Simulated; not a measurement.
# SrI2, a composed functional: a self-consistent calculation at fixed positions

Program: an electronic-structure code (development build), plane waves with its own PAW datasets. The cell is a known structure type with other elements put in, then strained and with its atoms displaced. It was generated, and needn't be a real material.

## Input

Lengths are in Å, energies in eV and positions fractional. Keys for the starting density, mixing and convergence are left out.

```yaml
crystal:
  lattice:
    - [-0.002315, 3.673643, 3.664147]
    - [3.710926, -0.002737, 3.664569]
    - [3.717738, 3.680877, -0.009549]
  atoms:
    - { symbol: Sr, position: [0.927617, 0.984207, 0.036225] }
    - { symbol: I, position: [0.201922, 0.254627, 0.226413] }
    - { symbol: I, position: [0.764172, 0.752276, 0.753401] }
kpoints:
  mp_grid: { grid: [3, 3, 3], shift: [0, 0, 0] }
magnetization:
  spin_polarized: false
scf:
  occupations: { method: fermi_dirac }
hamiltonian:
  pseudopotentials: { kind: paw }
  xc:
    exchange: pbe
    correlation: pbe
    exx: [{ coeff: 0.192, omega: 1.151 }, { coeff: 0.102 }]
basis:
  ecutwfc: 420
```

## Result

The hybrid ran on the mesh above. Its free energy and density were then corrected to a 4×4×4 mesh, by adding the change that a PBE run showed between the two meshes.

- Free energy: -18581.4845 eV per cell, -6193.8282 eV per atom (its zero depends on the PAW datasets)
- Valence electrons: 44
- k-points at the start of the run: 14
- Spin: not polarised

Electrons near each atom are the smooth valence density's integral over a sphere (radii in Å: Sr 1.40, I 1.40). The spheres may overlap, only waves up to 11 Å⁻¹ are summed, and the values aren't ionic charges.

| Atom | Electrons |
|---|---|
| Sr 1 | 8.12 |
| I 2 | 15.28 |
| I 3 | 15.29 |

Long-wave Fourier components of the smooth valence density, as its integral over the cell times exp(-iG·r), in electrons:

| h k l | d, Å | Re | Im |
|---|---|---|---|
| 0 0 1 | 4.267 | 8.44 | -1.30 |
| 0 1 0 | 4.257 | 6.19 | 0.64 |
| 1 0 0 | 4.256 | 10.7 | 3.35 |
| 1 1 1 | 4.252 | -0.81 | 1.02 |
| 0 1 1 | 3.716 | -18.1 | -1.74 |
| 1 0 1 | 3.679 | -17.0 | -2.57 |
| 1 1 0 | 3.669 | -18.4 | 1.07 |
| 1 1 2 | 2.616 | 20.1 | 3.88 |
| 1 0 -1 | 2.614 | 20.7 | 3.24 |
| 1 -1 0 | 2.612 | 20.9 | 3.58 |
| 1 2 1 | 2.607 | 20.5 | 3.74 |
| 0 1 -1 | 2.601 | 21.2 | -0.26 |
| 2 1 1 | 2.594 | 18.0 | 6.66 |
| 0 1 2 | 2.239 | 0.35 | -1.28 |

This state isn't known to be the ground state.
